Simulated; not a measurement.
# B2Os3LuCu2O4H4, LDA: a self-consistent calculation at fixed positions

Program: an electronic-structure code (development build), plane waves with its own PAW datasets. The cell is a stack of two films. It was generated, and needn't be a real material.

## Input

Lengths are in Å, energies in eV and positions fractional. Keys for the starting density, mixing and convergence are left out.

```yaml
crystal:
  lattice:
    - [2.982664, 0.070224, 0.012808]
    - [0.856767, 5.535719, -0.030635]
    - [0.045599, -0.067229, 11.034372]
  atoms:
    - { symbol: B, position: [0.554939, 0.046347, 0.082033] }
    - { symbol: B, position: [0.553917, 0.57581, 0.228958] }
    - { symbol: Os, position: [0.024152, 0.318256, 0.156935] }
    - { symbol: Os, position: [0.020603, 0.796973, 0.139689] }
    - { symbol: Os, position: [0.04678, 0.561342, 0.376446] }
    - { symbol: Lu, position: [0.531975, 0.052436, 0.378363] }
    - { symbol: Cu, position: [0.940095, 0.801415, 0.661777] }
    - { symbol: Cu, position: [0.561634, 0.527286, 0.900033] }
    - { symbol: O, position: [0.277131, 0.052545, 0.649075] }
    - { symbol: O, position: [0.150445, 0.270719, 0.885097] }
    - { symbol: O, position: [0.522895, 0.577397, 0.68278] }
    - { symbol: O, position: [0.93749, 0.773721, 0.911836] }
    - { symbol: H, position: [0.273475, 0.160848, 0.562101] }
    - { symbol: H, position: [0.234385, 0.171815, 0.808894] }
    - { symbol: H, position: [0.641832, 0.340875, 0.684003] }
    - { symbol: H, position: [0.801674, 0.980835, 0.919662] }
kpoints:
  mp_grid: { grid: [6, 3, 2], shift: [0.5, 0.5, 0.5] }
magnetization:
  spin_polarized: false
scf:
  occupations: { method: fermi_dirac, width: 0.0269 }
  lower_state_search: "off"
hamiltonian:
  pseudopotentials: { kind: paw }
  xc: lda
total_charge: -2
basis:
  ecutwfc: 420
```

## Result

- Free energy: -63509.2629 eV per cell, -3969.3289 eV per atom (its zero depends on the PAW datasets)
- Energy extrapolated to zero smearing: -63509.2513 eV per cell
- Valence electrons: 147
- k-points at the start of the run: 18
- Spin: not polarised

Electrons near each atom are the smooth valence density's integral over a sphere (radii in Å: B 1.15, Os 1.40, Lu 1.40, Cu 1.40, O 0.95, H 0.66). The spheres may overlap, only waves up to 11 Å⁻¹ are summed, and the values aren't ionic charges.

| Atom | Electrons |
|---|---|
| B 1 | 3.17 |
| B 2 | 3.50 |
| Os 3 | 15.20 |
| Os 4 | 15.33 |
| Os 5 | 14.90 |
| Lu 6 | 23.09 |
| Cu 7 | 19.08 |
| Cu 8 | 18.83 |
| O 9 | 5.69 |
| O 10 | 5.78 |
| O 11 | 5.61 |
| O 12 | 5.67 |
| H 13 | 0.75 |
| H 14 | 0.96 |
| H 15 | 0.53 |
| H 16 | 0.69 |

Long-wave Fourier components of the smooth valence density, as its integral over the cell times exp(-iG·r), in electrons:

| h k l | d, Å | Re | Im |
|---|---|---|---|
| 0 0 1 | 11.033 | 1.38 | -9.82 |
| 0 0 2 | 5.517 | -12.3 | 9.24 |
| 0 1 0 | 5.514 | -3.31 | 17.2 |
| 0 1 -1 | 4.957 | -6.56 | 5.79 |
| 0 1 1 | 4.908 | -36.7 | -10.7 |
| 0 1 -2 | 3.925 | -14.7 | 7.72 |
| 0 1 2 | 3.876 | 13.8 | -16.2 |
| 0 0 3 | 3.678 | 16.1 | -3.23 |
| 0 1 -3 | 3.077 | 19.1 | 34.0 |
| 0 1 3 | 3.042 | 12.7 | -4.00 |
| 1 0 0 | 2.937 | 8.39 | 4.23 |
| 1 0 1 | 2.845 | 1.08 | -2.20 |
| 1 0 -1 | 2.831 | 8.83 | 5.26 |
| 1 1 0 | 2.805 | -14.4 | 16.5 |

This state isn't known to be the ground state.
